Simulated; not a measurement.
# CdMgC2O6, PBE with spin-orbit coupling: a self-consistent calculation at fixed positions

Program: an electronic-structure code (development build), plane waves with its own PAW datasets. The cell is a crystal's, with a point defect. It was generated, and needn't be a real material.

## Input

Lengths are in Å, energies in eV and positions fractional. Keys for the starting density, mixing and convergence are left out.

```yaml
crystal:
  lattice:
    - [2.299392, 4.179689, -0.016858]
    - [-2.393274, 4.233892, -0.046555]
    - [0.063706, -2.844485, 5.242202]
  atoms:
    - { symbol: Cd, position: [0.98326, 0.015944, 0.999467] }
    - { symbol: Mg, position: [0.507143, 0.497356, 0.500548] }
    - { symbol: C, position: [0.244842, 0.24126, 0.734965] }
    - { symbol: O, position: [0.77913, 0.747, 0.278548] }
    - { symbol: O, position: [0.769848, 0.755533, 0.827236] }
    - { symbol: O, position: [0.286476, 0.766682, 0.844616] }
    - { symbol: O, position: [0.774044, 0.297467, 0.821035] }
    - { symbol: C, position: [0.22227, 0.228966, 0.170018] }
    - { symbol: O, position: [0.693783, 0.230503, 0.162485] }
    - { symbol: O, position: [0.234793, 0.671476, 0.153666] }
kpoints:
  mp_grid: { grid: [5, 5, 4], shift: [0.0, 0.5, 0.5] }
magnetization:
  noncollinear: true
  spin_orbit: true
scf:
  occupations: { method: gaussian, width: 0.0255 }
hamiltonian:
  pseudopotentials: { kind: paw_fr }
  xc: pbe
basis:
  ecutwfc: 420
```

## Result

- Free energy: -14047.0959 eV per cell, -1404.7096 eV per atom (its zero depends on the PAW datasets)
- Energy extrapolated to zero smearing: -14047.0947 eV per cell
- Valence electrons: 74
- k-points at the start of the run: 50
- Spin: spinor wavefunctions, with every site's spin moment under 0.01 μB

Electrons near each atom are the smooth valence density's integral over a sphere (radii in Å: Cd 1.40, Mg 1.40, C 1.06, O 0.95). The spheres may overlap, only waves up to 11 Å⁻¹ are summed, and the values aren't ionic charges.

| Atom | Electrons |
|---|---|
| Cd 1 | 23.09 |
| Mg 2 | 9.19 |
| C 3 | 2.82 |
| O 4 | 5.21 |
| O 5 | 5.67 |
| O 6 | 5.77 |
| O 7 | 5.70 |
| C 8 | 3.72 |
| O 9 | 5.81 |
| O 10 | 5.52 |

Long-wave Fourier components of the smooth valence density, as its integral over the cell times exp(-iG·r), in electrons:

| h k l | d, Å | Re | Im |
|---|---|---|---|
| 0 0 1 | 5.220 | 22.6 | 0.17 |
| 1 1 -1 | 4.077 | 7.28 | -0.08 |
| 0 1 0 | 3.982 | 5.32 | 2.66 |
| 1 0 0 | 3.932 | 7.82 | 6.42 |
| 0 1 -1 | 3.686 | 21.1 | -0.95 |
| 1 1 0 | 3.682 | 25.2 | 1.63 |
| 1 0 -1 | 3.598 | 21.4 | 0.48 |
| 1 1 -2 | 2.887 | 16.7 | 2.11 |
| 1 0 1 | 2.823 | 18.7 | 0.91 |
| 0 1 1 | 2.818 | 18.3 | 0.41 |
| 0 0 2 | 2.610 | 2.73 | 2.36 |
| 0 1 -2 | 2.519 | 12.9 | -3.63 |
| 1 1 1 | 2.494 | 15.9 | 1.45 |
| 1 0 -2 | 2.475 | 10.0 | -3.75 |

A later search on this cell and these settings reached a state 33 meV per atom lower, so the state above isn't the ground state.
